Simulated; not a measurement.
# Y3Li2F8Zn5, PBE: a self-consistent calculation at fixed positions

Program: an electronic-structure code (development build), plane waves with its own PAW datasets. The cell is a stack of two films. It was generated, and needn't be a real material.

## Input

Lengths are in Å, energies in eV and positions fractional. Keys for the starting density, mixing and convergence are left out.

```yaml
crystal:
  lattice:
    - [4.766381, -0.080091, 0.021423]
    - [0.088797, -5.212174, -0.047434]
    - [0.047635, 0.095134, 10.504666]
  atoms:
    - { symbol: "Y", position: [0.245226, 0.287929, 0.161146] }
    - { symbol: "Y", position: [0.77912, 0.290836, 0.43444] }
    - { symbol: Li, position: [0.74912, 0.820236, 0.125315] }
    - { symbol: Li, position: [0.280844, 0.758281, 0.4304] }
    - { symbol: F, position: [0.031043, 0.956358, 0.045241] }
    - { symbol: F, position: [0.115213, 0.025681, 0.343026] }
    - { symbol: F, position: [0.517527, 0.673862, 0.055675] }
    - { symbol: F, position: [0.464189, 0.557581, 0.360599] }
    - { symbol: F, position: [0.998128, 0.650062, 0.513058] }
    - { symbol: F, position: [0.954717, 0.566856, 0.238914] }
    - { symbol: F, position: [0.543157, 0.956717, 0.513606] }
    - { symbol: F, position: [0.609877, 0.071026, 0.22964] }
    - { symbol: Zn, position: [0.226824, 0.587285, 0.77659] }
    - { symbol: Zn, position: [0.197401, 0.079451, 0.897315] }
    - { symbol: "Y", position: [0.209745, 0.052004, 0.628892] }
    - { symbol: Zn, position: [0.776229, 0.812542, 0.82529] }
    - { symbol: Zn, position: [0.753569, 0.31649, 0.830839] }
    - { symbol: Zn, position: [0.757469, 0.580443, 0.627178] }
kpoints:
  mp_grid: { grid: [4, 4, 2], shift: [0.5, 0.0, 0.0] }
magnetization:
  spin_polarized: false
scf:
  occupations: { method: fermi_dirac }
  lower_state_search: "off"
hamiltonian:
  pseudopotentials: { kind: paw }
  xc: pbe
basis:
  ecutwfc: 420
```

## Result

- Free energy: -35029.3855 eV per cell, -1946.0770 eV per atom (its zero depends on the PAW datasets)
- Energy extrapolated to zero smearing: -35029.2836 eV per cell
- Valence electrons: 155
- k-points at the start of the run: 16
- Spin: not polarised

Electrons near each atom are the smooth valence density's integral over a sphere (radii in Å: Y 1.40, Li 1.40, F 0.96, Zn 1.40). The spheres may overlap, only waves up to 11 Å⁻¹ are summed, and the values aren't ionic charges.

| Atom | Electrons |
|---|---|
| Y 1 | 8.79 |
| Y 2 | 9.04 |
| Li 3 | 5.68 |
| Li 4 | 6.27 |
| F 5 | 6.76 |
| F 6 | 6.73 |
| F 7 | 6.71 |
| F 8 | 6.78 |
| F 9 | 6.86 |
| F 10 | 6.72 |
| F 11 | 6.79 |
| F 12 | 6.74 |
| Zn 13 | 11.22 |
| Zn 14 | 11.60 |
| Y 15 | 9.08 |
| Zn 16 | 11.36 |
| Zn 17 | 11.25 |
| Zn 18 | 12.24 |

Long-wave Fourier components of the smooth valence density, as its integral over the cell times exp(-iG·r), in electrons:

| h k l | d, Å | Re | Im |
|---|---|---|---|
| 0 0 1 | 10.503 | -4.89 | 10.9 |
| 0 0 2 | 5.252 | -9.25 | 10.3 |
| 0 1 0 | 5.209 | 1.60 | 7.54 |
| 1 0 0 | 4.764 | 10.0 | 4.69 |
| 0 1 -1 | 4.701 | 17.7 | 0.55 |
| 0 1 1 | 4.633 | 1.39 | -7.36 |
| 1 0 1 | 4.354 | -3.42 | -0.92 |
| 1 0 -1 | 4.323 | 7.87 | -13.2 |
| 0 1 -2 | 3.733 | 4.33 | 1.08 |
| 0 1 2 | 3.665 | 21.3 | 9.07 |
| 1 1 0 | 3.577 | -2.86 | -14.5 |
| 1 0 2 | 3.545 | -3.36 | 1.88 |
| 1 0 -2 | 3.512 | -1.84 | -3.34 |
| 0 0 3 | 3.501 | -21.3 | -0.33 |

This state isn't known to be the ground state.
